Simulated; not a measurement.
# BaCoO3, PBE: a self-consistent calculation at fixed positions

Program: an electronic-structure code (development build), plane waves with its own PAW datasets. The cell is a known structure type with other elements put in, at an estimated volume. It was generated, and needn't be a real material.

## Input

Lengths are in Å, energies in eV and positions fractional. Keys for the starting density, mixing and convergence are left out.

```yaml
crystal:
  lattice:
    - [3.95383225, 0.0, 0.0]
    - [0.0, 3.95383225, 0.0]
    - [0.0, 0.0, 4.00406653]
  atoms:
    - { symbol: Ba, position: [0.0, 0.0, 0.0] }
    - { symbol: Co, position: [0.5, 0.5, 0.476] }
    - { symbol: O, position: [0.5, 0.5, 0.043] }
    - { symbol: O, position: [0.0, 0.5, 0.533] }
    - { symbol: O, position: [0.5, 0.0, 0.533] }
kpoints:
  mp_grid: { grid: [5, 5, 5], shift: [0.5, 0.5, 0.5] }
magnetization:
  spin_polarized: false
scf:
  occupations: { method: fermi_dirac }
  lower_state_search: "off"
hamiltonian:
  pseudopotentials: { kind: paw }
  xc: pbe
basis:
  ecutwfc: 420
```

## Result

- Free energy: -12778.4164 eV per cell, -2555.6833 eV per atom (its zero depends on the PAW datasets)
- Energy extrapolated to zero smearing: -12778.3214 eV per cell
- Valence electrons: 45
- k-points at the start of the run: 18
- Spin: not polarised

Electrons near each atom are the smooth valence density's integral over a sphere (radii in Å: Ba 1.40, Co 1.39, O 0.95). The spheres may overlap, only waves up to 11 Å⁻¹ are summed, and the values aren't ionic charges.

| Atom | Electrons |
|---|---|
| Ba 1 | 7.43 |
| Co 2 | 17.37 |
| O 3 | 5.64 |
| O 4 | 5.58 |
| O 5 | 5.58 |

Long-wave Fourier components of the smooth valence density, as the integral over the cell of the density times exp(-iG·r), in electrons:

| h k l | d, Å | Re | Im |
|---|---|---|---|
| 0 0 1 | 4.004 | -13.6 | -1.36 |
| 0 1 0 | 3.954 | -13.7 | 0.00 |
| 1 0 0 | 3.954 | -13.7 | 0.00 |
| 0 1 1 | 2.813 | 10.7 | 2.99 |
| 0 1 -1 | 2.813 | 10.7 | -2.99 |
| 1 0 1 | 2.813 | 10.7 | 2.99 |
| 1 0 -1 | 2.813 | 10.7 | -2.99 |
| 1 1 0 | 2.796 | 10.7 | 0.00 |
| 1 -1 0 | 2.796 | 10.7 | 0.00 |
| 1 1 1 | 2.292 | 1.63 | -4.06 |
| 1 1 -1 | 2.292 | 1.63 | 4.06 |
| 1 -1 1 | 2.292 | 1.63 | -4.06 |
| 1 -1 -1 | 2.292 | 1.63 | 4.06 |
| 0 0 2 | 2.002 | 18.1 | -1.13 |

This state isn't known to be the ground state. Spin polarisation was switched off, and a magnetic state may lie much lower.
